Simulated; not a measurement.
# MoO6CoSr2, r2SCAN +U: a self-consistent calculation at fixed positions

Program: an electronic-structure code (development build), plane waves with its own PAW datasets. The cell is a slab in vacuum. It was generated, and needn't be a real material.

## Input

Lengths are in Å, energies in eV and positions fractional. Keys for the starting density, mixing and convergence are left out.

```yaml
crystal:
  lattice:
    - [7.853514, 0.0, 0.0]
    - [-0.09991, -5.648058, 0.0]
    - [0.0, 0.0, 15.141526]
  atoms:
    - { symbol: Mo, position: [0.130724, 0.866823, 0.037041], spin: 2.0 }
    - { symbol: O, position: [0.375213, 0.86894, 0.032173] }
    - { symbol: O, position: [0.13881, 0.140707, 0.133241] }
    - { symbol: O, position: [0.882755, 0.867641, 0.052003] }
    - { symbol: O, position: [0.613228, 0.095189, 0.152283] }
    - { symbol: O, position: [0.629564, 0.62614, 0.135212] }
    - { symbol: O, position: [0.121937, 0.599992, 0.129249] }
    - { symbol: Co, position: [0.58753, 0.848074, 0.040744], spin: -3.0 }
    - { symbol: Sr, position: [0.376298, 0.398928, 0.047582] }
    - { symbol: Sr, position: [0.875893, 0.358127, 0.058341] }
kpoints:
  mp_grid: { grid: [3, 3, 1], shift: [0.0, 0.0, 0.0] }
magnetization:
  spin_polarized: true
scf:
  occupations: { method: fermi_dirac, width: 0.069 }
hamiltonian:
  pseudopotentials: { kind: paw }
  xc: r2scan
  hubbard:
    projectors: all-electron-ortho-atomic
    sites: [{ species: Mo, l: d, u_eff: 2.0 }, { species: O, l: p, u_eff: 6.2 }]
basis:
  ecutwfc: 500
```

## Result

- Free energy: -20601.1068 eV per cell, -2060.1107 eV per atom (its zero depends on the PAW datasets)
- Energy extrapolated to zero smearing: -20601.1067 eV per cell
- Valence electrons: 87
- k-points at the start of the run: 5
- Spin: collinear
- Total spin moment of the cell: about -3.0 μB

Electrons near each atom are the smooth valence density's integral over a sphere (radii in Å: Mo 1.40, O 0.95, Co 1.39, Sr 1.40). The spheres may overlap, only waves up to 11 Å⁻¹ are summed, and the values aren't ionic charges. The spin moments are the program's own, from other spheres that don't overlap.

| Atom | Electrons | Spin moment, μB |
|---|---|---|
| Mo 1 | 12.74 | 1.41 |
| O 2 | 5.93 | -0.12 |
| O 3 | 5.47 | -0.70 |
| O 4 | 5.70 | -0.11 |
| O 5 | 5.37 | -0.97 |
| O 6 | 5.43 | -0.89 |
| O 7 | 5.55 | -0.54 |
| Co 8 | 17.03 | -2.18 |
| Sr 9 | 7.95 | 0.02 |
| Sr 10 | 7.93 | 0.02 |

Long-wave Fourier components of the smooth valence density, as the integral over the cell of the density times exp(-iG·r), in electrons:

| h k l | d, Å | Re | Im |
|---|---|---|---|
| 0 0 1 | 15.142 | 74.1 | -35.3 |
| 1 0 0 | 7.852 | -5.27 | -1.44 |
| 0 0 2 | 7.571 | 44.2 | -52.7 |
| 1 0 1 | 6.971 | -3.72 | -0.52 |
| 1 0 -1 | 6.971 | -5.57 | -3.31 |
| 0 1 0 | 5.648 | 13.3 | 19.2 |
| 1 0 2 | 5.450 | -2.85 | -1.09 |
| 1 0 -2 | 5.450 | -4.58 | -4.18 |
| 0 1 1 | 5.292 | 16.0 | 16.3 |
| 0 1 -1 | 5.292 | 9.20 | 21.7 |
| 0 0 3 | 5.047 | 15.8 | -48.3 |
| 1 -1 0 | 4.624 | -1.83 | 6.88 |
| 1 1 0 | 4.547 | -4.67 | -5.70 |
| 0 1 2 | 4.527 | 18.5 | 13.5 |

This state isn't known to be the ground state.
